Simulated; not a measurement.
# SnNiS, a composed functional: a self-consistent calculation at fixed positions

Program: an electronic-structure code (development build), plane waves with its own PAW datasets. The cell is a known structure type with other elements put in, then strained and with its atoms displaced. It was generated, and needn't be a real material.

## Input

Lengths are in Å, energies in eV and positions fractional. Keys for the starting density, mixing and convergence are left out.

```yaml
crystal:
  lattice:
    - [0.10523, 3.157983, 3.085929]
    - [3.125966, 0.081929, 3.109229]
    - [3.225474, 3.280791, -0.017579]
  atoms:
    - { symbol: Sn, position: [0.038397, 0.989534, 0.962966] }
    - { symbol: Ni, position: [0.25792, 0.249646, 0.284203] }
    - { symbol: S, position: [0.465665, 0.488051, 0.586559] }
kpoints:
  mp_grid: { grid: [3, 3, 3], shift: [0, 0, 0] }
magnetization:
  spin_polarized: false
scf:
  occupations: { method: fermi_dirac }
hamiltonian:
  pseudopotentials: { kind: paw }
  xc: { preset: r2scan0, exx: 0.383 }
basis:
  ecutwfc: 500
```

## Result

The hybrid ran on the mesh above. Its free energy and density were then corrected to a 5×5×5 mesh, by adding the change that an r2SCAN run showed between the two meshes.

- Free energy: -12784.1121 eV per cell, -4261.3707 eV per atom (its zero depends on the PAW datasets)
- Valence electrons: 38
- k-points at the start of the run: 14
- Spin: not polarised

Electrons near each atom are the smooth valence density's integral over a sphere (radii in Å: Sn 1.40, Ni 1.38, S 1.32). The spheres may overlap, only waves up to 11 Å⁻¹ are summed, and the values aren't ionic charges.

| Atom | Electrons |
|---|---|
| Sn 1 | 12.10 |
| Ni 2 | 17.55 |
| S 3 | 5.17 |

Long-wave Fourier components of the smooth valence density, as its integral over the cell times exp(-iG·r), in electrons:

| h k l | d, Å | Re | Im |
|---|---|---|---|
| 0 0 1 | 3.711 | 2.99 | -10.7 |
| 1 1 1 | 3.683 | 10.0 | 15.8 |
| 0 1 0 | 3.559 | 5.91 | -14.4 |
| 1 0 0 | 3.524 | 4.98 | -17.6 |
| 1 0 1 | 3.173 | -2.43 | 2.69 |
| 0 1 1 | 3.118 | -3.20 | 4.11 |
| 1 1 0 | 3.106 | -3.09 | 0.04 |
| 1 1 2 | 2.300 | 17.4 | -4.64 |
| 0 1 -1 | 2.234 | 18.2 | 2.21 |
| 2 1 1 | 2.205 | 18.0 | -4.68 |
| 1 2 1 | 2.203 | 18.1 | -2.44 |
| 1 0 -1 | 2.198 | 17.3 | -0.02 |
| 1 -1 0 | 2.155 | 17.8 | -2.18 |
| 1 0 2 | 1.949 | 9.30 | 10.8 |

This state isn't known to be the ground state.
